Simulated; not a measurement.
# Ca4O6Cu2, r2SCAN +U: a self-consistent calculation at fixed positions

Program: an electronic-structure code (development build), plane waves with its own PAW datasets. The cell matches entry 1525978 of the Crystallography Open Database, at 1.020 times its volume per atom.

## Input

Lengths are in Å, energies in eV and positions fractional. Keys for the starting density, mixing and convergence are left out.

```yaml
crystal:
  lattice:
    - [0.0, 0.0, 3.27302436]
    - [12.30906761, 0.0, 0.0]
    - [0.0, 3.787328, 0.0]
  atoms:
    - { symbol: Ca, position: [0.0, 0.161, 0.5] }
    - { symbol: Ca, position: [0.5, 0.661, 0.0] }
    - { symbol: Ca, position: [0.0, 0.839, 0.5] }
    - { symbol: Ca, position: [0.5, 0.339, 0.0] }
    - { symbol: O, position: [0.0, 0.0, 0.0] }
    - { symbol: O, position: [0.5, 0.5, 0.5] }
    - { symbol: Cu, position: [0.0, 0.0, 0.5] }
    - { symbol: Cu, position: [0.5, 0.5, 0.0] }
    - { symbol: O, position: [0.0, 0.339, 0.5] }
    - { symbol: O, position: [0.5, 0.839, 0.0] }
    - { symbol: O, position: [0.0, 0.661, 0.5] }
    - { symbol: O, position: [0.5, 0.161, 0.0] }
kpoints:
  mp_grid: { grid: [6, 2, 5], shift: [0.5, 0.5, 0.0] }
magnetization:
  spin_polarized: true
scf:
  occupations: { method: fermi_dirac }
hamiltonian:
  pseudopotentials: { kind: paw }
  xc: r2scan
  hubbard:
    projectors: all-electron-ortho-atomic
    sites: [{ species: Cu, l: d, u_eff: 5.07 }]
basis:
  ecutwfc: 500
```

## Result

- Free energy: -23954.8611 eV per cell, -1996.2384 eV per atom (its zero depends on the PAW datasets)
- Energy extrapolated to zero smearing: -23954.7905 eV per cell
- Valence electrons: 114
- k-points at the start of the run: 9
- Spin: collinear
- Total spin moment of the cell: about 2.0 μB

Electrons near each atom are the smooth valence density's integral over a sphere (radii in Å: Ca 1.40, O 0.95, Cu 1.40). The spheres may overlap, only waves up to 11 Å⁻¹ are summed, and the values aren't ionic charges. The spin moments are the program's own, from other spheres that don't overlap.

| Atom | Electrons | Spin moment, μB |
|---|---|---|
| Ca 1 | 9.09 | 0.00 |
| Ca 2 | 9.09 | 0.00 |
| Ca 3 | 9.09 | 0.00 |
| Ca 4 | 9.09 | 0.00 |
| O 5 | 5.54 | 0.54 |
| O 6 | 5.54 | 0.54 |
| Cu 7 | 19.72 | 0.04 |
| Cu 8 | 19.72 | 0.04 |
| O 9 | 5.61 | 0.22 |
| O 10 | 5.61 | 0.22 |
| O 11 | 5.61 | 0.22 |
| O 12 | 5.61 | 0.22 |

Long-wave Fourier components of the smooth valence density, as its integral over the cell times exp(-iG·r), in electrons:

| h k l | d, Å | Re | Im |
|---|---|---|---|
| 0 2 0 | 6.154 | 21.8 | 0.00 |
| 0 1 1 | 3.620 | -24.3 | 0.00 |
| 0 1 -1 | 3.620 | -24.3 | 0.00 |
| 1 1 0 | 3.163 | 41.7 | 0.00 |
| 1 -1 0 | 3.163 | 41.7 | 0.00 |
| 0 4 0 | 3.077 | 12.7 | 0.00 |
| 0 3 1 | 2.783 | -16.0 | 0.00 |
| 0 3 -1 | 2.783 | -16.0 | 0.00 |
| 1 3 0 | 2.559 | 31.4 | 0.00 |
| 1 -3 0 | 2.559 | 31.4 | 0.00 |
| 1 0 1 | 2.476 | -53.6 | 0.00 |
| 1 0 -1 | 2.476 | -53.6 | 0.00 |
| 1 2 1 | 2.297 | -4.48 | 0.00 |
| 1 2 -1 | 2.297 | -4.48 | 0.00 |

This state isn't known to be the ground state.
